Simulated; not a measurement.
# O4Eu4Cl4, PBE: a self-consistent calculation at fixed positions

Program: an electronic-structure code (development build), plane waves with its own PAW datasets. The cell is a slab in vacuum. It was generated, and needn't be a real material.

## Input

Lengths are in Å, energies in eV and positions fractional. Keys for the starting density, mixing and convergence are left out.

```yaml
crystal:
  lattice:
    - [3.91663, 0.0, 0.0]
    - [0.175494, 6.535303, 0.0]
    - [0.0, 0.0, 15.582296]
  atoms:
    - { symbol: O, position: [0.013147, 0.033557, 0.187794] }
    - { symbol: O, position: [0.979247, 0.075861, 0.441876] }
    - { symbol: O, position: [0.51265, 0.009427, 0.063798] }
    - { symbol: O, position: [0.487193, 0.060678, 0.311835] }
    - { symbol: Eu, position: [0.974711, 0.182474, 0.064701] }
    - { symbol: Eu, position: [0.999066, 0.223063, 0.311537] }
    - { symbol: Eu, position: [0.483057, 0.86809, 0.193615] }
    - { symbol: Eu, position: [0.472202, 0.920798, 0.436443] }
    - { symbol: Cl, position: [0.009139, 0.629968, 0.065321] }
    - { symbol: Cl, position: [0.00075, 0.665258, 0.320385] }
    - { symbol: Cl, position: [0.508448, 0.395102, 0.189695] }
    - { symbol: Cl, position: [0.4936, 0.452199, 0.427863] }
kpoints:
  mp_grid: { grid: [5, 3, 1], shift: [0.5, 0.0, 0.0] }
magnetization:
  spin_polarized: false
scf:
  occupations: { method: fermi_dirac, width: 0.0659 }
  lower_state_search: "off"
hamiltonian:
  pseudopotentials: { kind: paw }
  xc: pbe
basis:
  ecutwfc: 420
```

## Result

- Free energy: -41647.1741 eV per cell, -3470.5978 eV per atom (its zero depends on the PAW datasets)
- Energy extrapolated to zero smearing: -41646.5067 eV per cell
- Valence electrons: 120
- k-points at the start of the run: 8
- Spin: not polarised

Electrons near each atom are the smooth valence density's integral over a sphere (radii in Å: O 0.95, Eu 1.40, Cl 1.28). The spheres may overlap, only waves up to 11 Å⁻¹ are summed, and the values aren't ionic charges.

| Atom | Electrons |
|---|---|
| O 1 | 5.77 |
| O 2 | 5.67 |
| O 3 | 5.64 |
| O 4 | 5.78 |
| Eu 5 | 14.88 |
| Eu 6 | 14.91 |
| Eu 7 | 14.92 |
| Eu 8 | 14.92 |
| Cl 9 | 6.20 |
| Cl 10 | 6.26 |
| Cl 11 | 6.27 |
| Cl 12 | 6.22 |

Long-wave Fourier components of the smooth valence density, as the integral over the cell of the density times exp(-iG·r), in electrons:

| h k l | d, Å | Re | Im |
|---|---|---|---|
| 0 0 1 | 15.582 | -0.88 | -77.6 |
| 0 0 2 | 7.791 | -1.57 | 1.16 |
| 0 1 0 | 6.535 | 34.7 | -12.0 |
| 0 1 1 | 6.027 | -9.61 | -25.6 |
| 0 1 -1 | 6.027 | 5.52 | 17.0 |
| 0 0 3 | 5.194 | 0.81 | -26.5 |
| 0 1 2 | 5.007 | 4.75 | -1.84 |
| 0 1 -2 | 5.007 | 0.12 | 0.73 |
| 0 1 3 | 4.066 | -10.4 | -25.0 |
| 0 1 -3 | 4.066 | -3.23 | -6.16 |
| 1 0 0 | 3.915 | 0.08 | -1.33 |
| 0 0 4 | 3.896 | -0.47 | -0.20 |
| 1 0 1 | 3.797 | 10.0 | 3.28 |
| 1 0 -1 | 3.797 | 13.0 | 2.36 |

This state isn't known to be the ground state. Spin polarisation was switched off, and a magnetic state may lie much lower.
